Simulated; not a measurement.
# F6Cs2MnK, r2SCANh: a self-consistent calculation at fixed positions

Program: an electronic-structure code (development build), plane waves with its own PAW datasets. The cell matches entry 1522260 of the Crystallography Open Database, at 1.045 times its volume per atom.

## Input

Lengths are in Å, energies in eV and positions fractional. Keys for the starting density, mixing and convergence are left out.

```yaml
crystal:
  lattice:
    - [0.0, 6.216212, 0.0]
    - [6.216212, 0.0, 0.0]
    - [3.108106, 3.108106, -4.556628]
  atoms:
    - { symbol: F, position: [0.218, 0.218, 0.564] }
    - { symbol: F, position: [0.782, 0.782, 0.436] }
    - { symbol: F, position: [0.21, 0.21, 0.0] }
    - { symbol: F, position: [0.21, 0.79, 0.0] }
    - { symbol: F, position: [0.79, 0.79, 0.0] }
    - { symbol: F, position: [0.79, 0.21, 0.0] }
    - { symbol: Cs, position: [0.25, 0.75, 0.5] }
    - { symbol: Cs, position: [0.75, 0.25, 0.5] }
    - { symbol: Mn, position: [0.0, 0.0, 0.0] }
    - { symbol: K, position: [0.5, 0.5, 0.0] }
kpoints:
  mp_grid: { grid: [2, 2, 3], shift: [0, 0, 0] }
magnetization:
  spin_polarized: false
scf:
  occupations: { method: fermi_dirac }
hamiltonian:
  pseudopotentials: { kind: paw }
  xc: r2scanh
basis:
  ecutwfc: 500
```

## Result

The hybrid ran on the mesh above. Its free energy and density were then corrected to a 4×4×4 mesh, by adding the change that an r2SCAN run showed between the two meshes.

- Free energy: -21685.3276 eV per cell, -2168.5328 eV per atom (its zero depends on the PAW datasets)
- Valence electrons: 84
- k-points at the start of the run: 6
- Spin: not polarised

Electrons near each atom are the smooth valence density's integral over a sphere (radii in Å: F 0.96, Cs 1.40, Mn 1.40, K 1.40). The spheres may overlap, only waves up to 11 Å⁻¹ are summed, and the values aren't ionic charges.

| Atom | Electrons |
|---|---|
| F 1 | 6.75 |
| F 2 | 6.75 |
| F 3 | 6.77 |
| F 4 | 6.77 |
| F 5 | 6.77 |
| F 6 | 6.77 |
| Cs 7 | 6.69 |
| Cs 8 | 6.69 |
| Mn 9 | 15.71 |
| K 10 | 7.90 |

Long-wave Fourier components of the smooth valence density, as its integral over the cell times exp(-iG·r), in electrons:

| h k l | d, Å | Re | Im |
|---|---|---|---|
| 0 1 0 | 5.135 | 14.8 | 0.00 |
| 0 1 1 | 5.135 | 14.8 | 0.00 |
| 1 0 0 | 5.135 | 14.8 | 0.00 |
| 1 0 1 | 5.135 | 14.8 | 0.00 |
| 0 0 1 | 4.557 | 21.9 | 0.00 |
| 1 1 1 | 4.396 | 22.8 | 0.00 |
| 1 -1 0 | 4.396 | 22.8 | 0.00 |
| 1 1 0 | 3.163 | 13.3 | 0.00 |
| 1 1 2 | 3.163 | 13.3 | 0.00 |
| 1 -1 1 | 3.163 | 13.3 | 0.00 |
| 1 -1 -1 | 3.163 | 13.3 | 0.00 |
| 0 2 1 | 3.108 | 13.6 | 0.00 |
| 2 0 1 | 3.108 | 13.6 | 0.00 |
| 0 1 2 | 2.729 | 4.13 | 0.00 |

This state isn't known to be the ground state.
